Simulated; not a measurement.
# Ta2O7SrLi2, r2SCAN: a self-consistent calculation at fixed positions

Program: an electronic-structure code (development build), plane waves with its own PAW datasets. The cell is a slab in vacuum. It was generated, and needn't be a real material.

## Input

Lengths are in Å, energies in eV and positions fractional. Keys for the starting density, mixing and convergence are left out.

```yaml
crystal:
  lattice:
    - [11.238087, 0.0, 0.0]
    - [-0.735548, -3.992689, 0.0]
    - [0.0, 0.0, 19.95255042]
  atoms:
    - { symbol: Ta, position: [0.973926, 0.507584, 0.5739893] }
    - { symbol: Ta, position: [0.260834, 0.626764, 0.45478101] }
    - { symbol: O, position: [0.604982, 0.298213, 0.44930937] }
    - { symbol: O, position: [0.61169, 0.818471, 0.5672475] }
    - { symbol: O, position: [0.346925, 0.611507, 0.54717017] }
    - { symbol: O, position: [0.25962, 0.123018, 0.45058181] }
    - { symbol: O, position: [0.873996, 0.435169, 0.48121522] }
    - { symbol: O, position: [0.960061, 0.008058, 0.55915052] }
    - { symbol: Sr, position: [0.030909, 0.051559, 0.4260107] }
    - { symbol: O, position: [0.111387, 0.565145, 0.50315187] }
    - { symbol: Li, position: [0.530697, 0.734857, 0.46135502] }
    - { symbol: Li, position: [0.642062, 0.321657, 0.54889054] }
kpoints:
  mp_grid: { grid: [2, 5, 1], shift: [0.0, 0.5, 0.0] }
magnetization:
  spin_polarized: false
scf:
  occupations: { method: cold, width: 0.0226 }
  lower_state_search: "off"
hamiltonian:
  pseudopotentials: { kind: paw }
  xc: r2scan
efield:
  axis: 3
  dipole_correction: true
  amplitude: 0.056
basis:
  ecutwfc: 500
```

## Result

- Free energy: -27827.2750 eV per cell, -2318.9396 eV per atom (its zero depends on the PAW datasets)
- Energy extrapolated to zero smearing: -27827.2741 eV per cell
- Valence electrons: 84
- k-points at the start of the run: 6
- Spin: not polarised

Electrons near each atom are the smooth valence density's integral over a sphere (radii in Å: Ta 1.40, O 0.95, Sr 1.40, Li 1.40). The spheres may overlap, only waves up to 11 Å⁻¹ are summed, and the values aren't ionic charges.

| Atom | Electrons |
|---|---|
| Ta 1 | 11.02 |
| Ta 2 | 11.37 |
| O 3 | 5.37 |
| O 4 | 5.34 |
| O 5 | 5.39 |
| O 6 | 5.73 |
| O 7 | 5.45 |
| O 8 | 5.68 |
| Sr 9 | 7.99 |
| O 10 | 5.76 |
| Li 11 | 2.60 |
| Li 12 | 2.88 |

Long-wave Fourier components of the smooth valence density, as its integral over the cell times exp(-iG·r), in electrons:

| h k l | d, Å | Re | Im |
|---|---|---|---|
| 0 0 1 | 19.953 | -78.1 | 0.09 |
| 1 0 0 | 11.052 | 16.5 | -10.4 |
| 0 0 2 | 9.976 | 62.0 | 0.13 |
| 1 0 1 | 9.668 | -20.9 | 12.0 |
| 1 0 -1 | 9.668 | -8.64 | 8.12 |
| 1 0 2 | 7.405 | 20.9 | -12.4 |
| 1 0 -2 | 7.405 | -0.54 | -5.50 |
| 0 0 3 | 6.651 | -40.1 | -0.95 |
| 1 0 3 | 5.699 | -17.5 | 11.8 |
| 1 0 -3 | 5.699 | 8.35 | 3.10 |
| 2 0 0 | 5.526 | 8.47 | -4.05 |
| 2 0 1 | 5.326 | -9.92 | 9.77 |
| 2 0 -1 | 5.326 | -3.94 | -2.53 |
| 0 0 4 | 4.988 | 17.4 | 2.50 |

This state isn't known to be the ground state.
